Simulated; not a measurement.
# La2Si4Al2, PBE: a self-consistent calculation at fixed positions

Program: an electronic-structure code (development build), plane waves with its own PAW datasets. The cell is strained, with displaced atoms. It was generated, and needn't be a real material.

## Input

Lengths are in Å, energies in eV and positions fractional. Keys for the starting density, mixing and convergence are left out.

```yaml
crystal:
  lattice:
    - [2.145345, 3.686798, 0.020906]
    - [-2.109512, 3.66611, -0.009255]
    - [0.082211, 0.018336, 11.513138]
  atoms:
    - { symbol: La, position: [0.006644, 0.99962, 0.185481] }
    - { symbol: La, position: [2.4e-05, 0.994121, 0.810386] }
    - { symbol: Si, position: [0.342911, 0.351116, 0.996794] }
    - { symbol: Si, position: [0.65712, 0.668262, 0.002976] }
    - { symbol: Si, position: [0.329942, 0.329017, 0.358813] }
    - { symbol: Si, position: [0.672878, 0.668738, 0.641242] }
    - { symbol: Al, position: [0.340754, 0.327315, 0.581283] }
    - { symbol: Al, position: [0.664419, 0.666463, 0.417551] }
kpoints:
  mp_grid: { grid: [5, 5, 2], shift: [0.5, 0.0, 0.5] }
magnetization:
  spin_polarized: false
scf:
  occupations: { method: gaussian, width: 0.1261 }
  lower_state_search: "off"
hamiltonian:
  pseudopotentials: { kind: paw }
  xc: pbe
basis:
  ecutwfc: 420
```

## Result

- Free energy: -16122.4411 eV per cell, -2015.3051 eV per atom (its zero depends on the PAW datasets)
- Energy extrapolated to zero smearing: -16122.4298 eV per cell
- Valence electrons: 44
- k-points at the start of the run: 25
- Spin: not polarised

Electrons near each atom are the smooth valence density's integral over a sphere (radii in Å: La 1.40, Si 1.40, Al 1.40). The spheres may overlap, only waves up to 11 Å⁻¹ are summed, and the values aren't ionic charges.

| Atom | Electrons |
|---|---|
| La 1 | 8.22 |
| La 2 | 8.21 |
| Si 3 | 3.41 |
| Si 4 | 3.41 |
| Si 5 | 3.44 |
| Si 6 | 3.44 |
| Al 7 | 2.10 |
| Al 8 | 2.10 |

Long-wave Fourier components of the smooth valence density, as the integral over the cell of the density times exp(-iG·r), in electrons:

| h k l | d, Å | Re | Im |
|---|---|---|---|
| 0 0 1 | 11.512 | 5.79 | 0.09 |
| 0 0 2 | 5.756 | -4.82 | -0.27 |
| 0 0 3 | 3.837 | -3.52 | -0.41 |
| 1 0 0 | 3.698 | 6.13 | -0.20 |
| 1 1 0 | 3.676 | 6.49 | 0.08 |
| 0 1 0 | 3.667 | 6.18 | 0.30 |
| 1 0 1 | 3.535 | 2.23 | -0.04 |
| 1 0 -1 | 3.507 | 5.56 | -0.17 |
| 1 1 1 | 3.505 | 5.44 | 0.12 |
| 0 1 -1 | 3.505 | 5.43 | 0.17 |
| 1 1 -1 | 3.499 | 3.48 | 0.02 |
| 0 1 1 | 3.483 | 2.21 | 0.25 |
| 1 0 2 | 3.131 | -6.14 | -0.05 |
| 0 1 -2 | 3.108 | -8.55 | 0.12 |

This state isn't known to be the ground state.
